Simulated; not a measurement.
# NaS2Cr, HSE06: a self-consistent calculation at fixed positions

Program: an electronic-structure code (development build), plane waves with its own PAW datasets. The cell matches entry 1538537 of the Crystallography Open Database, at 1.030 times its volume per atom.

## Input

Lengths are in Å, energies in eV and positions fractional. Keys for the starting density, mixing and convergence are left out.

```yaml
crystal:
  lattice:
    - [3.569298, 0.0, 0.0]
    - [-1.784649, 3.091109, 0.0]
    - [-1.784649, 1.03037, 6.56156]
  atoms:
    - { symbol: Na, position: [0.5, 0.5, 0.5] }
    - { symbol: S, position: [0.263, 0.737, 0.789] }
    - { symbol: S, position: [0.737, 0.263, 0.211] }
    - { symbol: Cr, position: [0.0, 0.0, 0.0] }
kpoints:
  mp_grid: { grid: [4, 4, 2], shift: [0, 0, 0] }
magnetization:
  spin_polarized: false
scf:
  occupations: { method: gaussian, width: 0.2628 }
hamiltonian:
  pseudopotentials: { kind: paw }
  xc: hse06
basis:
  ecutwfc: 420
```

## Result

The hybrid ran on the mesh above. Its free energy and density were then corrected to a 6×6×3 mesh, by adding the change that a PBE run showed between the two meshes.

- Free energy: -6669.9217 eV per cell, -1667.4804 eV per atom (its zero depends on the PAW datasets)
- Valence electrons: 35
- k-points at the start of the run: 14
- Spin: not polarised

Electrons near each atom are the smooth valence density's integral over a sphere (radii in Å: Na 1.40, S 1.32, Cr 1.40). The spheres may overlap, only waves up to 11 Å⁻¹ are summed, and the values aren't ionic charges.

| Atom | Electrons |
|---|---|
| Na 1 | 8.33 |
| S 2 | 5.39 |
| S 3 | 5.39 |
| Cr 4 | 13.14 |

Long-wave Fourier components of the smooth valence density, as its integral over the cell times exp(-iG·r), in electrons:

| h k l | d, Å | Re | Im |
|---|---|---|---|
| 0 0 1 | 6.562 | 6.89 | 0.00 |
| 0 0 2 | 3.281 | 11.3 | 0.00 |
| 1 0 0 | 3.054 | 2.21 | 0.00 |
| 0 1 0 | 3.054 | 2.21 | 0.00 |
| 1 -1 -1 | 3.054 | 2.20 | 0.00 |
| 1 0 -1 | 2.949 | 10.7 | 0.00 |
| 1 -1 0 | 2.949 | 10.7 | 0.00 |
| 0 1 1 | 2.949 | 10.7 | 0.00 |
| 1 0 1 | 2.618 | 18.4 | 0.00 |
| 0 1 -1 | 2.618 | 18.4 | 0.00 |
| 1 -1 -2 | 2.618 | 18.5 | 0.00 |
| 1 0 -2 | 2.431 | 0.65 | 0.00 |
| 1 -1 1 | 2.431 | 0.56 | 0.00 |
| 0 1 2 | 2.431 | 0.65 | 0.00 |

This state isn't known to be the ground state.
